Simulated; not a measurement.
# Si2Au2YbSr, PBE0: a self-consistent calculation at fixed positions

Program: an electronic-structure code (development build), plane waves with its own PAW datasets. The cell is a crystal's, with a point defect. It was generated, and needn't be a real material.

## Input

Lengths are in Å, energies in eV and positions fractional. Keys for the starting density, mixing and convergence are left out.

```yaml
crystal:
  lattice:
    - [-2.245926, 3.691329, 3.970313]
    - [4.476539, 0.050999, -0.056194]
    - [2.327383, 3.541133, -3.783705]
  atoms:
    - { symbol: Si, position: [0.657214, 0.359153, 0.004381] }
    - { symbol: Si, position: [0.024817, 0.326829, 0.374796] }
    - { symbol: Au, position: [0.250806, 0.079186, 0.218018] }
    - { symbol: Au, position: [0.797817, 0.013406, 0.781973] }
    - { symbol: Yb, position: [0.632222, 0.641884, 0.320367], spin: 1.0 }
    - { symbol: Sr, position: [0.179157, 0.741444, 0.805815] }
kpoints:
  mp_grid: { grid: [2, 3, 2], shift: [0, 0, 0] }
magnetization:
  spin_polarized: true
scf:
  occupations: { method: gaussian, width: 0.0255 }
hamiltonian:
  pseudopotentials: { kind: paw }
  xc: pbe0
basis:
  ecutwfc: 420
```

## Result

The hybrid ran on the mesh above. Its free energy and density were then corrected to a 4×5×4 mesh, by adding the change that a PBE run showed between the two meshes.

- Free energy: -44912.9126 eV per cell, -7485.4854 eV per atom (its zero depends on the PAW datasets)
- Valence electrons: 80
- k-points at the start of the run: 8
- Spin: collinear, with every site's spin moment under 0.01 μB

Electrons near each atom are the smooth valence density's integral over a sphere (radii in Å: Si 1.40, Au 1.40, Yb 1.40, Sr 1.40). The spheres may overlap, only waves up to 11 Å⁻¹ are summed, and the values aren't ionic charges.

| Atom | Electrons |
|---|---|
| Si 1 | 3.45 |
| Si 2 | 3.39 |
| Au 3 | 18.03 |
| Au 4 | 18.04 |
| Yb 5 | 22.24 |
| Sr 6 | 8.17 |

Long-wave Fourier components of the smooth valence density, as its integral over the cell times exp(-iG·r), in electrons:

| h k l | d, Å | Re | Im |
|---|---|---|---|
| 1 0 0 | 5.408 | -4.90 | 9.87 |
| 0 0 1 | 5.132 | 0.87 | -13.8 |
| 1 -1 -1 | 3.912 | 13.2 | 21.3 |
| 0 1 1 | 3.845 | 10.5 | 6.60 |
| 1 0 -1 | 3.844 | 14.3 | -22.9 |
| 0 1 0 | 3.824 | 12.2 | 9.58 |
| 1 -1 0 | 3.764 | 21.5 | 0.21 |
| 1 0 1 | 3.612 | -4.43 | 10.3 |
| 2 -1 -1 | 2.758 | 3.20 | -11.5 |
| 1 1 0 | 2.726 | 0.40 | -13.5 |
| 1 -1 -2 | 2.711 | -5.73 | -9.29 |
| 2 0 0 | 2.704 | -22.9 | -13.4 |
| 1 1 1 | 2.689 | -31.6 | 22.2 |
| 2 -1 0 | 2.662 | -31.6 | 14.5 |

This state isn't known to be the ground state.
